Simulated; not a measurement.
# Zn2Te2, r2SCAN: a self-consistent calculation at fixed positions

Program: an electronic-structure code (development build), plane waves with its own PAW datasets. The cell matches entry 9008880 of the Crystallography Open Database, at 1.021 times its volume per atom.

## Input

Lengths are in Å, energies in eV and positions fractional. Keys for the starting density, mixing and convergence are left out.

```yaml
crystal:
  lattice:
    - [4.29980155, 0.0, 0.0]
    - [-2.14990078, 3.72373891, 0.0]
    - [0.0, 0.0, 7.03878521]
  atoms:
    - { symbol: Zn, position: [0.33333, 0.66667, 0.0] }
    - { symbol: Zn, position: [0.66666, 0.33333, 0.5] }
    - { symbol: Te, position: [0.33333, 0.66667, 0.385] }
    - { symbol: Te, position: [0.66666, 0.33333, 0.885] }
kpoints:
  mp_grid: { grid: [5, 5, 3], shift: [0.0, 0.0, 0.0] }
magnetization:
  spin_polarized: false
scf:
  occupations: { method: gaussian, width: 0.0291 }
  lower_state_search: "off"
hamiltonian:
  pseudopotentials: { kind: paw }
  xc: r2scan
basis:
  ecutwfc: 500
```

## Result

- Free energy: -20643.1790 eV per cell, -5160.7948 eV per atom (its zero depends on the PAW datasets)
- Energy extrapolated to zero smearing: -20643.1790 eV per cell
- Valence electrons: 56
- k-points at the start of the run: 10
- Spin: not polarised

Electrons near each atom are the smooth valence density's integral over a sphere (radii in Å: Zn 1.40, Te 1.40). The spheres may overlap, only waves up to 11 Å⁻¹ are summed, and the values aren't ionic charges.

| Atom | Electrons |
|---|---|
| Zn 1 | 11.27 |
| Zn 2 | 11.27 |
| Te 3 | 14.25 |
| Te 4 | 14.25 |

Long-wave Fourier components of the smooth valence density, as its integral over the cell times exp(-iG·r), in electrons:

| h k l | d, Å | Re | Im |
|---|---|---|---|
| 1 -1 0 | 3.724 | -20.4 | 0.00 |
| 0 1 0 | 3.724 | -20.4 | 0.00 |
| 1 0 0 | 3.724 | -20.4 | 0.00 |
| 0 0 2 | 3.519 | 20.9 | 21.2 |
| 1 -1 1 | 3.292 | 11.6 | 2.09 |
| 1 -1 -1 | 3.292 | -11.6 | 2.09 |
| 0 1 1 | 3.292 | 11.6 | 2.09 |
| 0 1 -1 | 3.292 | -11.6 | 2.09 |
| 1 0 1 | 3.292 | -11.6 | -2.09 |
| 1 0 -1 | 3.292 | 11.6 | -2.09 |
| 0 1 2 | 2.558 | -8.67 | -7.99 |
| 0 1 -2 | 2.558 | -8.67 | 7.99 |
| 1 0 2 | 2.558 | -8.67 | -7.99 |
| 1 0 -2 | 2.558 | -8.67 | 7.99 |

This state isn't known to be the ground state.
